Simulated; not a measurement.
# SbO6EuBa2, PBEsol +U: a self-consistent calculation at fixed positions

Program: an electronic-structure code (development build), plane waves with its own PAW datasets. The cell matches entry 1535913 of the Crystallography Open Database, at 0.975 times its volume per atom.

## Input

Lengths are in Å, energies in eV and positions fractional. Keys for the starting density, mixing and convergence are left out.

```yaml
crystal:
  lattice:
    - [0.0, 4.208114, 4.208114]
    - [4.208114, 0.0, 4.208114]
    - [4.208114, 4.208114, 0.0]
  atoms:
    - { symbol: Sb, position: [0.0, 0.0, 0.0] }
    - { symbol: O, position: [0.765, 0.235, 0.235] }
    - { symbol: O, position: [0.235, 0.765, 0.235] }
    - { symbol: O, position: [0.235, 0.765, 0.765] }
    - { symbol: O, position: [0.765, 0.235, 0.765] }
    - { symbol: O, position: [0.235, 0.235, 0.765] }
    - { symbol: O, position: [0.765, 0.765, 0.235] }
    - { symbol: Eu, position: [0.5, 0.5, 0.5] }
    - { symbol: Ba, position: [0.25, 0.25, 0.25] }
    - { symbol: Ba, position: [0.75, 0.75, 0.75] }
kpoints:
  mp_grid: { grid: [4, 4, 4], shift: [0.0, 0.0, 0.0] }
magnetization:
  spin_polarized: true
scf:
  occupations: { method: fermi_dirac, width: 0.0113 }
hamiltonian:
  pseudopotentials: { kind: paw }
  xc: pbesol
  hubbard:
    projectors: all-electron-ortho-atomic
    sites:
      - { species: Eu, l: f, u_eff: 3.99 }
      - { species: O, l: p, u_eff: 0.0 }
    v: [{ species: [Eu, O], l: [f, p], v: 0.83, r_cut: 2.676 }]
basis:
  ecutwfc: 420
```

## Result

- Free energy: -30172.7260 eV per cell, -3017.2726 eV per atom (its zero depends on the PAW datasets)
- Energy extrapolated to zero smearing: -30172.7260 eV per cell
- Valence electrons: 88
- k-points at the start of the run: 36 (the crystal's symmetry wasn't imposed)
- Spin: collinear
- Total spin moment of the cell: about 6.0 μB

Electrons near each atom are the smooth valence density's integral over a sphere (radii in Å: Sb 1.40, O 0.95, Eu 1.40, Ba 1.40). The spheres may overlap, only waves up to 11 Å⁻¹ are summed, and the values aren't ionic charges. The spin moments are the program's own, from other spheres that don't overlap.

| Atom | Electrons | Spin moment, μB |
|---|---|---|
| Sb 1 | 14.11 | 0.00 |
| O 2 | 5.71 | -0.01 |
| O 3 | 5.71 | -0.01 |
| O 4 | 5.71 | -0.01 |
| O 5 | 5.71 | -0.01 |
| O 6 | 5.71 | -0.01 |
| O 7 | 5.71 | -0.01 |
| Eu 8 | 15.04 | 5.83 |
| Ba 9 | 7.36 | 0.00 |
| Ba 10 | 7.36 | 0.00 |

Long-wave Fourier components of the smooth valence density, as its integral over the cell times exp(-iG·r), in electrons:

| h k l | d, Å | Re | Im |
|---|---|---|---|
| 0 0 1 | 4.859 | 1.60 | 0.00 |
| 0 1 0 | 4.859 | 1.60 | 0.00 |
| 1 0 0 | 4.859 | 1.60 | 0.00 |
| 1 1 1 | 4.859 | 1.60 | 0.00 |
| 0 1 1 | 4.208 | 22.8 | 0.00 |
| 1 0 1 | 4.208 | 22.8 | 0.00 |
| 1 1 0 | 4.208 | 22.8 | 0.00 |
| 0 1 -1 | 2.976 | 16.2 | 0.00 |
| 1 0 -1 | 2.976 | 16.2 | 0.00 |
| 1 1 2 | 2.976 | 16.2 | 0.00 |
| 1 -1 0 | 2.976 | 16.2 | 0.00 |
| 1 2 1 | 2.976 | 16.2 | 0.00 |
| 2 1 1 | 2.976 | 16.2 | 0.00 |
| 0 1 2 | 2.538 | -1.25 | 0.00 |

This state isn't known to be the ground state.
